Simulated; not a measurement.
# CdNi3N, a composed functional: a self-consistent calculation at fixed positions

Program: an electronic-structure code (development build), plane waves with its own PAW datasets. The cell matches entry 1563188 of the Crystallography Open Database, at 0.963 times its volume per atom.

## Input

Lengths are in Å, energies in eV and positions fractional. Keys for the starting density, mixing and convergence are left out.

```yaml
crystal:
  lattice:
    - [3.80033172, 0.0, 0.0]
    - [0.0, 3.80033172, 0.0]
    - [0.0, 0.0, 3.80033172]
  atoms:
    - { symbol: Cd, position: [0.0, 0.0, 0.0], spin: 0.0 }
    - { symbol: Ni, position: [0.0, 0.5, 0.5], spin: 2.0 }
    - { symbol: Ni, position: [0.5, 0.0, 0.5], spin: 2.0 }
    - { symbol: Ni, position: [0.5, 0.5, 0.0], spin: 2.0 }
    - { symbol: "N", position: [0.5, 0.5, 0.5], spin: 0.0 }
kpoints:
  mp_grid: { grid: [5, 5, 5], shift: [0, 0, 0] }
magnetization:
  spin_polarized: true
scf:
  occupations: { method: fermi_dirac }
hamiltonian:
  pseudopotentials: { kind: paw }
  xc: { preset: r2scan0, exx: 0.253 }
basis:
  ecutwfc: 500
```

## Result

- Free energy: -26179.9639 eV per cell, -5235.9928 eV per atom (its zero depends on the PAW datasets)
- Energy extrapolated to zero smearing: -26179.9565 eV per cell
- Valence electrons: 79
- k-points at the start of the run: 10
- Spin: collinear
- Total spin moment of the cell: about 1.3 μB

Electrons near each atom are the smooth valence density's integral over a sphere (radii in Å: Cd 1.40, Ni 1.38, N 1.02). The spheres may overlap, only waves up to 11 Å⁻¹ are summed, and the values aren't ionic charges. The spin moments are the program's own, from other spheres that don't overlap.

| Atom | Electrons | Spin moment, μB |
|---|---|---|
| Cd 1 | 19.12 | -0.04 |
| Ni 2 | 18.32 | 0.55 |
| Ni 3 | 18.32 | 0.55 |
| Ni 4 | 18.32 | 0.55 |
| N 5 | 5.22 | -0.27 |

Long-wave Fourier components of the smooth valence density, as its integral over the cell times exp(-iG·r), in electrons:

| h k l | d, Å | Re | Im |
|---|---|---|---|
| 0 0 1 | 3.800 | -3.50 | 0.00 |
| 0 1 0 | 3.800 | -3.50 | 0.00 |
| 1 0 0 | 3.800 | -3.50 | 0.00 |
| 0 1 1 | 2.687 | 2.52 | 0.00 |
| 0 1 -1 | 2.687 | 2.52 | 0.00 |
| 1 0 1 | 2.687 | 2.52 | 0.00 |
| 1 0 -1 | 2.687 | 2.52 | 0.00 |
| 1 1 0 | 2.687 | 2.52 | 0.00 |
| 1 -1 0 | 2.687 | 2.52 | 0.00 |
| 1 1 1 | 2.194 | 41.8 | 0.00 |
| 1 1 -1 | 2.194 | 41.8 | 0.00 |
| 1 -1 1 | 2.194 | 41.8 | 0.00 |
| 1 -1 -1 | 2.194 | 41.8 | 0.00 |
| 0 0 2 | 1.900 | 40.8 | 0.00 |

This state isn't known to be the ground state.
